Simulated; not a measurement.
# K2Sb2Al2O7, PBE: a self-consistent calculation at fixed positions

Program: an electronic-structure code (development build), plane waves with its own PAW datasets. The cell is disordered. It was generated, and needn't be a real material.

## Input

Lengths are in Å, energies in eV and positions fractional. Keys for the starting density, mixing and convergence are left out.

```yaml
crystal:
  lattice:
    - [6.28016, -0.105378, -0.4277]
    - [0.082362, 5.995942, 0.617318]
    - [-0.546602, 0.127646, 6.131789]
  atoms:
    - { symbol: K, position: [0.436931, 0.130747, 0.575345] }
    - { symbol: K, position: [0.381075, 0.779644, 0.108001] }
    - { symbol: Sb, position: [0.03615, 0.511676, 0.768426] }
    - { symbol: Sb, position: [0.680215, 0.231769, 0.071805] }
    - { symbol: Al, position: [0.942927, 0.87476, 0.446965] }
    - { symbol: Al, position: [0.901199, 0.931712, 0.856755] }
    - { symbol: O, position: [0.124602, 0.467837, 0.402712] }
    - { symbol: O, position: [0.044389, 0.096782, 0.157336] }
    - { symbol: O, position: [0.494869, 0.652423, 0.663772] }
    - { symbol: O, position: [0.880023, 0.213856, 0.571843] }
    - { symbol: O, position: [0.726672, 0.450719, 0.376502] }
    - { symbol: O, position: [0.242442, 0.334673, 0.154141] }
    - { symbol: O, position: [0.717505, 0.609758, 0.915244] }
kpoints:
  mp_grid: { grid: [3, 3, 3], shift: [0.5, 0.0, 0.0] }
magnetization:
  spin_polarized: false
scf:
  occupations: { method: fermi_dirac }
  lower_state_search: "off"
hamiltonian:
  pseudopotentials: { kind: paw }
  xc: pbe
basis:
  ecutwfc: 420
```

## Result

- Free energy: -21074.5505 eV per cell, -1621.1193 eV per atom (its zero depends on the PAW datasets)
- Energy extrapolated to zero smearing: -21074.4084 eV per cell
- Valence electrons: 96
- k-points at the start of the run: 14
- Spin: not polarised

Electrons near each atom are the smooth valence density's integral over a sphere (radii in Å: K 1.40, Sb 1.40, Al 1.40, O 0.95). The spheres may overlap, only waves up to 11 Å⁻¹ are summed, and the values aren't ionic charges.

| Atom | Electrons |
|---|---|
| K 1 | 7.87 |
| K 2 | 7.86 |
| Sb 3 | 12.84 |
| Sb 4 | 12.85 |
| Al 5 | 1.77 |
| Al 6 | 1.94 |
| O 7 | 5.30 |
| O 8 | 5.43 |
| O 9 | 5.28 |
| O 10 | 5.42 |
| O 11 | 5.32 |
| O 12 | 5.31 |
| O 13 | 5.41 |

Long-wave Fourier components of the smooth valence density, as the integral over the cell of the density times exp(-iG·r), in electrons:

| h k l | d, Å | Re | Im |
|---|---|---|---|
| 1 0 0 | 6.218 | 4.04 | 6.09 |
| 0 0 1 | 6.037 | 5.82 | 0.29 |
| 0 1 0 | 5.983 | -17.2 | -15.8 |
| 1 0 -1 | 4.716 | 0.05 | 0.16 |
| 0 1 1 | 4.534 | -8.34 | -6.98 |
| 1 1 0 | 4.331 | -0.77 | -6.27 |
| 1 -1 0 | 4.292 | -16.7 | 5.12 |
| 1 0 1 | 4.027 | -5.94 | 8.17 |
| 0 1 -1 | 4.013 | 12.9 | 10.3 |
| 1 -1 -1 | 3.873 | -0.55 | 4.77 |
| 1 1 -1 | 3.555 | 8.79 | 11.9 |
| 1 1 1 | 3.484 | 6.10 | -12.2 |
| 1 -1 1 | 3.214 | 0.18 | -6.00 |
| 2 0 0 | 3.109 | 2.89 | -6.83 |

This state isn't known to be the ground state.
